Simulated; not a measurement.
# Pd4B2, PBE: a self-consistent calculation at fixed positions

Program: an electronic-structure code (development build), plane waves with its own PAW datasets. The cell is strained, with displaced atoms. It was generated, and needn't be a real material.

## Input

Lengths are in Å, energies in eV and positions fractional. Keys for the starting density, mixing and convergence are left out.

```yaml
crystal:
  lattice:
    - [4.631303, -0.023536, 0.059633]
    - [-0.02572, 5.058384, -0.031501]
    - [0.039523, -0.019105, 3.034407]
  atoms:
    - { symbol: Pd, position: [0.271211, 0.338532, 0.993471] }
    - { symbol: Pd, position: [0.746101, 0.667121, 0.027601] }
    - { symbol: Pd, position: [0.733804, 0.190511, 0.563513] }
    - { symbol: Pd, position: [0.25584, 0.854975, 0.503594] }
    - { symbol: B, position: [0.964098, 0.949935, 0.024326] }
    - { symbol: B, position: [0.507328, 0.518188, 0.555055] }
kpoints:
  mp_grid: { grid: [4, 4, 6], shift: [0.5, 0.5, 0.5] }
magnetization:
  spin_polarized: false
scf:
  occupations: { method: fermi_dirac }
  lower_state_search: "off"
hamiltonian:
  pseudopotentials: { kind: paw }
  xc: pbe
basis:
  ecutwfc: 420
```

## Result

- Free energy: -28202.9595 eV per cell, -4700.4933 eV per atom (its zero depends on the PAW datasets)
- Energy extrapolated to zero smearing: -28202.9322 eV per cell
- Valence electrons: 78
- k-points at the start of the run: 48
- Spin: not polarised

Electrons near each atom are the smooth valence density's integral over a sphere (radii in Å: Pd 1.40, B 1.15). The spheres may overlap, only waves up to 11 Å⁻¹ are summed, and the values aren't ionic charges.

| Atom | Electrons |
|---|---|
| Pd 1 | 17.65 |
| Pd 2 | 18.05 |
| Pd 3 | 17.68 |
| Pd 4 | 17.66 |
| B 5 | 3.66 |
| B 6 | 3.72 |

Long-wave Fourier components of the smooth valence density, as its integral over the cell times exp(-iG·r), in electrons:

| h k l | d, Å | Re | Im |
|---|---|---|---|
| 0 1 0 | 5.058 | -0.82 | -0.96 |
| 1 0 0 | 4.630 | -4.44 | 0.60 |
| 1 -1 0 | 3.432 | 3.40 | -4.90 |
| 1 1 0 | 3.398 | 3.36 | -0.17 |
| 0 0 1 | 3.034 | 0.78 | 3.60 |
| 0 1 -1 | 2.616 | -23.6 | -0.72 |
| 0 1 1 | 2.587 | -12.6 | 2.67 |
| 1 0 1 | 2.568 | 0.15 | 0.01 |
| 0 2 0 | 2.529 | -17.4 | 3.62 |
| 1 0 -1 | 2.508 | 3.00 | 1.82 |
| 2 0 0 | 2.315 | -33.9 | 1.05 |
| 1 -1 1 | 2.305 | 29.4 | -1.96 |
| 1 1 1 | 2.275 | -30.6 | 7.98 |
| 1 1 -1 | 2.251 | -25.6 | -0.79 |

This state isn't known to be the ground state.
